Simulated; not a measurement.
# Ni3V, HSE06: a self-consistent calculation at fixed positions

Program: an electronic-structure code (development build), plane waves with its own PAW datasets. The cell matches entry 1537762 of the Crystallography Open Database, at 1.000 times its volume per atom.

## Input

Lengths are in Å, energies in eV and positions fractional. Keys for the starting density, mixing and convergence are left out.

```yaml
crystal:
  lattice:
    - [0.0, 3.540269, 0.0]
    - [3.540269, 0.0, 0.0]
    - [1.770135, 1.770135, -3.610275]
  atoms:
    - { symbol: Ni, position: [0.75, 0.25, 0.5], spin: 2.0 }
    - { symbol: Ni, position: [0.25, 0.75, 0.5], spin: 2.0 }
    - { symbol: Ni, position: [0.5, 0.5, 0.0], spin: 2.0 }
    - { symbol: V, position: [0.0, 0.0, 0.0], spin: 2.0 }
kpoints:
  mp_grid: { grid: [6, 6, 5], shift: [0, 0, 0] }
magnetization:
  spin_polarized: true
scf:
  occupations: { method: gaussian, width: 0.0589 }
hamiltonian:
  pseudopotentials: { kind: paw }
  xc: hse06
basis:
  ecutwfc: 420
```

## Result

- Free energy: -20424.4022 eV per cell, -5106.1006 eV per atom (its zero depends on the PAW datasets)
- Energy extrapolated to zero smearing: -20424.4014 eV per cell
- Valence electrons: 67
- k-points at the start of the run: 55
- Spin: collinear
- Total spin moment of the cell: about 2.1 μB

Electrons near each atom are the smooth valence density's integral over a sphere (radii in Å: Ni 1.38, V 1.40). The spheres may overlap, only waves up to 11 Å⁻¹ are summed, and the values aren't ionic charges. The spin moments are the program's own, from other spheres that don't overlap.

| Atom | Electrons | Spin moment, μB |
|---|---|---|
| Ni 1 | 18.08 | 0.43 |
| Ni 2 | 18.08 | 0.43 |
| Ni 3 | 18.03 | 0.80 |
| V 4 | 12.41 | 0.56 |

Long-wave Fourier components of the smooth valence density, as its integral over the cell times exp(-iG·r), in electrons:

| h k l | d, Å | Re | Im |
|---|---|---|---|
| 0 0 1 | 3.610 | -5.44 | 0.00 |
| 0 1 0 | 3.179 | -5.39 | 0.00 |
| 0 1 1 | 3.179 | -5.39 | 0.00 |
| 1 0 0 | 3.179 | -5.40 | 0.00 |
| 1 0 1 | 3.179 | -5.40 | 0.00 |
| 1 1 1 | 2.503 | -5.33 | 0.00 |
| 1 -1 0 | 2.503 | -5.32 | 0.00 |
| 1 1 0 | 2.057 | 37.9 | 0.00 |
| 1 -1 1 | 2.057 | 38.0 | 0.00 |
| 1 -1 -1 | 2.057 | 38.0 | 0.00 |
| 1 1 2 | 2.057 | 37.9 | 0.00 |
| 0 1 2 | 1.990 | -4.81 | 0.00 |
| 0 1 -1 | 1.990 | -4.81 | 0.00 |
| 1 0 2 | 1.990 | -4.83 | 0.00 |

This state isn't known to be the ground state.
